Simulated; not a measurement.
# Ba3ZnTa2O9, r2SCAN: a self-consistent calculation at fixed positions

Program: an electronic-structure code (development build), plane waves with its own PAW datasets. The cell is a known structure type with other elements put in, at an estimated volume. It was generated, and needn't be a real material.

## Input

Lengths are in Å, energies in eV and positions fractional. Keys for the starting density, mixing and convergence are left out.

```yaml
crystal:
  lattice:
    - [5.730311, 0.0, 0.0]
    - [-2.86515, 4.962596, 0.0]
    - [0.0, 0.0, 7.04429]
  atoms:
    - { symbol: Ba, position: [0.33333, 0.66667, 0.6635] }
    - { symbol: Ba, position: [0.66667, 0.33333, 0.3365] }
    - { symbol: Ba, position: [0.0, 0.0, 0.0] }
    - { symbol: Zn, position: [0.0, 0.0, 0.5] }
    - { symbol: Ta, position: [0.33333, 0.66667, 0.1774] }
    - { symbol: Ta, position: [0.66667, 0.33333, 0.8226] }
    - { symbol: O, position: [0.5, 0.0, 0.0] }
    - { symbol: O, position: [0.0, 0.5, 0.0] }
    - { symbol: O, position: [0.5, 0.5, 0.0] }
    - { symbol: O, position: [0.16954, 0.3391, 0.3257] }
    - { symbol: O, position: [0.6609, 0.83044, 0.3257] }
    - { symbol: O, position: [0.16956, 0.83046, 0.3257] }
    - { symbol: O, position: [0.3391, 0.16954, 0.6743] }
    - { symbol: O, position: [0.83044, 0.6609, 0.6743] }
    - { symbol: O, position: [0.83046, 0.16956, 0.6743] }
kpoints:
  mp_grid: { grid: [4, 4, 3], shift: [0.0, 0.0, 0.0] }
magnetization:
  spin_polarized: false
scf:
  occupations: { method: fermi_dirac }
  lower_state_search: "off"
hamiltonian:
  pseudopotentials: { kind: paw }
  xc: r2scan
basis:
  ecutwfc: 500
```

## Result

- Free energy: -46248.0366 eV per cell, -3083.2024 eV per atom (its zero depends on the PAW datasets)
- Energy extrapolated to zero smearing: -46248.0366 eV per cell
- Valence electrons: 122
- k-points at the start of the run: 9
- Spin: not polarised

Electrons near each atom are the smooth valence density's integral over a sphere (radii in Å: Ba 1.40, Zn 1.40, Ta 1.40, O 0.95). The spheres may overlap, only waves up to 11 Å⁻¹ are summed, and the values aren't ionic charges.

| Atom | Electrons |
|---|---|
| Ba 1 | 7.42 |
| Ba 2 | 7.42 |
| Ba 3 | 7.43 |
| Zn 4 | 11.62 |
| Ta 5 | 11.91 |
| Ta 6 | 11.91 |
| O 7 | 5.80 |
| O 8 | 5.80 |
| O 9 | 5.80 |
| O 10 | 5.78 |
| O 11 | 5.78 |
| O 12 | 5.78 |
| O 13 | 5.78 |
| O 14 | 5.78 |
| O 15 | 5.78 |

Long-wave Fourier components of the smooth valence density, as its integral over the cell times exp(-iG·r), in electrons:

| h k l | d, Å | Re | Im |
|---|---|---|---|
| 0 0 1 | 7.044 | -0.10 | 0.00 |
| 1 -1 0 | 4.963 | -0.03 | 0.00 |
| 1 0 0 | 4.963 | -0.03 | 0.00 |
| 0 1 0 | 4.963 | -0.03 | 0.00 |
| 1 -1 1 | 4.057 | 1.12 | 0.00 |
| 1 -1 -1 | 4.057 | -26.2 | 0.00 |
| 0 1 1 | 4.057 | 1.12 | 0.00 |
| 0 1 -1 | 4.057 | -26.2 | 0.00 |
| 1 0 1 | 4.057 | -26.2 | 0.00 |
| 1 0 -1 | 4.057 | 1.12 | 0.00 |
| 0 0 2 | 3.522 | -2.34 | 0.00 |
| 0 1 2 | 2.872 | 16.6 | 0.00 |
| 0 1 -2 | 2.872 | 3.29 | 0.00 |
| 1 0 2 | 2.872 | 3.29 | 0.00 |

This state isn't known to be the ground state.
